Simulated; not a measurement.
# Sn2S2Co3, PBE +U: a self-consistent calculation at fixed positions

Program: an electronic-structure code (development build), plane waves with its own PAW datasets. The cell is a known structure type with other elements put in, at an estimated volume. It was generated, and needn't be a real material.

## Input

Lengths are in Å, energies in eV and positions fractional. Keys for the starting density, mixing and convergence are left out.

```yaml
crystal:
  lattice:
    - [2.722398, 1.571776, 4.38321]
    - [-2.722398, 1.571776, 4.38321]
    - [0.0, -3.143553, 4.38321]
  symmetry: { detect: false, time_reversal: true }
  atoms:
    - { symbol: Sn, position: [0.5, 0.5, 0.5] }
    - { symbol: S, position: [0.2178, 0.2178, 0.2178] }
    - { symbol: S, position: [0.7822, 0.7822, 0.7822] }
    - { symbol: Co, position: [0.5, 0.5, 0.0], spin: 3.0 }
    - { symbol: Co, position: [0.0, 0.5, 0.5], spin: 3.0 }
    - { symbol: Co, position: [0.5, 0.0, 0.5], spin: 3.0 }
    - { symbol: Sn, position: [0.0, 0.0, 0.0] }
kpoints:
  mp_grid: { grid: [4, 4, 4], shift: [0.0, 0.0, 0.0] }
magnetization:
  spin_polarized: true
scf:
  occupations: { method: cold, width: 0.0117 }
hamiltonian:
  pseudopotentials: { kind: paw }
  xc: pbe
  hubbard:
    sites: [{ species: Co, l: d, u_eff: 3.85 }]
    projectors: all-electron-ortho-atomic
basis:
  ecutwfc: 420
```

## Result

- Free energy: -29226.0510 eV per cell, -4175.1501 eV per atom (its zero depends on the PAW datasets)
- Energy extrapolated to zero smearing: -29226.0511 eV per cell
- Valence electrons: 91
- k-points at the start of the run: 36
- Spin: collinear
- Total spin moment of the cell: about 3.2 μB

Electrons near each atom are the smooth valence density's integral over a sphere (radii in Å: Sn 1.40, S 1.32, Co 1.39). The spheres may overlap, only waves up to 11 Å⁻¹ are summed, and the values aren't ionic charges. The spin moments are the program's own, from other spheres that don't overlap.

| Atom | Electrons | Spin moment, μB |
|---|---|---|
| Sn 1 | 12.27 | -0.02 |
| S 2 | 5.60 | -0.07 |
| S 3 | 5.60 | -0.07 |
| Co 4 | 17.09 | 1.26 |
| Co 5 | 17.10 | 1.20 |
| Co 6 | 17.09 | 1.26 |
| Sn 7 | 12.31 | -0.11 |

Long-wave Fourier components of the smooth valence density, as its integral over the cell times exp(-iG·r), in electrons:

| h k l | d, Å | Re | Im |
|---|---|---|---|
| 0 1 0 | 4.439 | -13.0 | 0.00 |
| 1 0 0 | 4.439 | -13.0 | 0.00 |
| 0 0 1 | 4.439 | -13.0 | 0.00 |
| 1 1 1 | 4.383 | 39.2 | 0.00 |
| 0 1 1 | 3.832 | -1.23 | 0.00 |
| 1 0 1 | 3.832 | -1.24 | 0.00 |
| 1 1 0 | 3.832 | -1.24 | 0.00 |
| 1 -1 0 | 2.722 | 7.13 | 0.00 |
| 0 1 -1 | 2.722 | 7.14 | 0.00 |
| 1 0 -1 | 2.722 | 7.13 | 0.00 |
| 1 2 1 | 2.697 | 5.76 | 0.00 |
| 2 1 1 | 2.697 | 5.78 | 0.00 |
| 1 1 2 | 2.697 | 5.76 | 0.00 |
| 1 -1 1 | 2.321 | 32.9 | 0.00 |

This state isn't known to be the ground state.
